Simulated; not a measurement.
# CeN, BLYP: a self-consistent calculation at fixed positions

Program: an electronic-structure code (development build), plane waves with its own PAW datasets. The cell is a known structure type with other elements put in, at an estimated volume. It was generated, and needn't be a real material.

## Input

Lengths are in Å, energies in eV and positions fractional. Keys for the starting density, mixing and convergence are left out.

```yaml
crystal:
  lattice:
    - [0.0, 2.538594, 2.538594]
    - [2.538594, 0.0, 2.538594]
    - [2.538594, 2.538594, 0.0]
  atoms:
    - { symbol: Ce, position: [0.5, 0.5, 0.5] }
    - { symbol: "N", position: [0.0, 0.0, 0.0] }
kpoints:
  mp_grid: { grid: [6, 6, 6], shift: [0.0, 0.0, 0.0] }
magnetization:
  spin_polarized: false
scf:
  occupations: { method: methfessel_paxton, width: 0.0451 }
  lower_state_search: "off"
hamiltonian:
  pseudopotentials: { kind: paw }
  xc: blyp
basis:
  ecutwfc: 420
```

## Result

- Free energy: -6983.1497 eV per cell, -3491.5748 eV per atom (its zero depends on the PAW datasets)
- Energy extrapolated to zero smearing: -6983.1493 eV per cell
- Valence electrons: 17
- k-points at the start of the run: 16
- Spin: not polarised

Electrons near each atom are the smooth valence density's integral over a sphere (radii in Å: Ce 1.40, N 1.02). The spheres may overlap, only waves up to 11 Å⁻¹ are summed, and the values aren't ionic charges.

| Atom | Electrons |
|---|---|
| Ce 1 | 9.44 |
| N 2 | 4.82 |

Long-wave Fourier components of the smooth valence density, as its integral over the cell times exp(-iG·r), in electrons:

| h k l | d, Å | Re | Im |
|---|---|---|---|
| 0 0 1 | 2.931 | -0.95 | 0.00 |
| 0 1 0 | 2.931 | -0.95 | 0.00 |
| 1 0 0 | 2.931 | -0.95 | 0.00 |
| 1 1 1 | 2.931 | -0.95 | 0.00 |
| 0 1 1 | 2.539 | 6.26 | 0.00 |
| 1 0 1 | 2.539 | 6.26 | 0.00 |
| 1 1 0 | 2.539 | 6.26 | 0.00 |
| 1 2 1 | 1.795 | 2.39 | 0.00 |
| 2 1 1 | 1.795 | 2.39 | 0.00 |
| 0 1 -1 | 1.795 | 2.39 | 0.00 |
| 1 0 -1 | 1.795 | 2.39 | 0.00 |
| 1 1 2 | 1.795 | 2.39 | 0.00 |
| 1 -1 0 | 1.795 | 2.39 | 0.00 |
| 0 1 2 | 1.531 | 1.16 | 0.00 |

This state isn't known to be the ground state.
